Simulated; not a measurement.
# Pt3Sc, a composed functional: a self-consistent calculation at fixed positions

Program: an electronic-structure code (development build), plane waves with its own PAW datasets. The cell is a known structure type with other elements put in, at an estimated volume. It was generated, and needn't be a real material.

## Input

Lengths are in Å, energies in eV and positions fractional. Keys for the starting density, mixing and convergence are left out.

```yaml
crystal:
  lattice:
    - [4.015921, 0.0, 0.0]
    - [0.0, 4.015921, 0.0]
    - [0.0, 0.0, 4.015921]
  atoms:
    - { symbol: Pt, position: [0.0, 0.5, 0.5] }
    - { symbol: Pt, position: [0.5, 0.0, 0.5] }
    - { symbol: Pt, position: [0.5, 0.5, 0.0] }
    - { symbol: Sc, position: [0.0, 0.0, 0.0] }
kpoints:
  mp_grid: { grid: [3, 3, 3], shift: [0, 0, 0] }
magnetization:
  spin_polarized: false
scf:
  occupations: { method: fermi_dirac }
hamiltonian:
  pseudopotentials: { kind: paw }
  xc:
    exchange: pbe
    correlation: pbe
    exx: { coeff: 0.188, omega: 0.332 }
basis:
  ecutwfc: 420
```

## Result

The hybrid ran on the mesh above. Its free energy and density were then corrected to a 5×5×5 mesh, by adding the change that a PBE run showed between the two meshes.

- Free energy: -39714.3901 eV per cell, -9928.5975 eV per atom (its zero depends on the PAW datasets)
- Valence electrons: 65
- k-points at the start of the run: 4
- Spin: not polarised

Electrons near each atom are the smooth valence density's integral over a sphere (radii in Å: Pt 1.40, Sc 1.40). The spheres may overlap, only waves up to 11 Å⁻¹ are summed, and the values aren't ionic charges.

| Atom | Electrons |
|---|---|
| Pt 1 | 17.07 |
| Pt 2 | 17.07 |
| Pt 3 | 17.07 |
| Sc 4 | 9.68 |

Long-wave Fourier components of the smooth valence density, as its integral over the cell times exp(-iG·r), in electrons:

| h k l | d, Å | Re | Im |
|---|---|---|---|
| 0 0 1 | 4.016 | -5.70 | 0.00 |
| 0 1 0 | 4.016 | -5.70 | 0.00 |
| 1 0 0 | 4.016 | -5.70 | 0.00 |
| 0 1 1 | 2.840 | -4.35 | 0.00 |
| 0 1 -1 | 2.840 | -4.35 | 0.00 |
| 1 0 1 | 2.840 | -4.35 | 0.00 |
| 1 0 -1 | 2.840 | -4.35 | 0.00 |
| 1 1 0 | 2.840 | -4.35 | 0.00 |
| 1 -1 0 | 2.840 | -4.35 | 0.00 |
| 1 1 1 | 2.319 | 28.9 | 0.00 |
| 1 1 -1 | 2.319 | 28.9 | 0.00 |
| 1 -1 1 | 2.319 | 28.9 | 0.00 |
| 1 -1 -1 | 2.319 | 28.9 | 0.00 |
| 0 0 2 | 2.008 | 23.3 | 0.00 |

This state isn't known to be the ground state.
